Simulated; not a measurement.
# MoRu, r2SCAN: a self-consistent calculation at fixed positions

Program: an electronic-structure code (development build), plane waves with its own PAW datasets. The cell is a known structure type with other elements put in, at an estimated volume. It was generated, and needn't be a real material.

## Input

Lengths are in Å, energies in eV and positions fractional. Keys for the starting density, mixing and convergence are left out.

```yaml
crystal:
  lattice:
    - [2.998751, 0.0, 0.0]
    - [0.0, 2.998751, 0.0]
    - [0.0, 0.0, 3.346288]
  atoms:
    - { symbol: Mo, position: [0.5, 0.5, 0.5] }
    - { symbol: Ru, position: [0.0, 0.0, 0.0] }
kpoints:
  mp_grid: { grid: [6, 6, 5], shift: [0.5, 0.5, 0.0] }
magnetization:
  spin_polarized: false
scf:
  occupations: { method: methfessel_paxton, width: 0.0301 }
  lower_state_search: "off"
hamiltonian:
  pseudopotentials: { kind: paw }
  xc: r2scan
basis:
  ecutwfc: 500
```

## Result

- Free energy: -10857.7215 eV per cell, -5428.8608 eV per atom (its zero depends on the PAW datasets)
- Energy extrapolated to zero smearing: -10857.7214 eV per cell
- Valence electrons: 30
- k-points at the start of the run: 18
- Spin: not polarised

Electrons near each atom are the smooth valence density's integral over a sphere (radii in Å: Mo 1.40, Ru 1.40). The spheres may overlap, only waves up to 11 Å⁻¹ are summed, and the values aren't ionic charges.

| Atom | Electrons |
|---|---|
| Mo 1 | 12.74 |
| Ru 2 | 15.36 |

Long-wave Fourier components of the smooth valence density, as its integral over the cell times exp(-iG·r), in electrons:

| h k l | d, Å | Re | Im |
|---|---|---|---|
| 0 0 1 | 3.346 | 2.02 | 0.00 |
| 0 1 0 | 2.999 | 1.99 | 0.00 |
| 1 0 0 | 2.999 | 1.99 | 0.00 |
| 0 1 1 | 2.233 | 12.0 | 0.00 |
| 0 1 -1 | 2.233 | 12.0 | 0.00 |
| 1 0 1 | 2.233 | 12.0 | 0.00 |
| 1 0 -1 | 2.233 | 12.0 | 0.00 |
| 1 1 0 | 2.120 | 11.0 | 0.00 |
| 1 -1 0 | 2.120 | 11.0 | 0.00 |
| 1 1 1 | 1.791 | 1.20 | 0.00 |
| 1 1 -1 | 1.791 | 1.20 | 0.00 |
| 1 -1 1 | 1.791 | 1.20 | 0.00 |
| 1 -1 -1 | 1.791 | 1.20 | 0.00 |
| 0 0 2 | 1.673 | 6.96 | 0.00 |

This state isn't known to be the ground state.
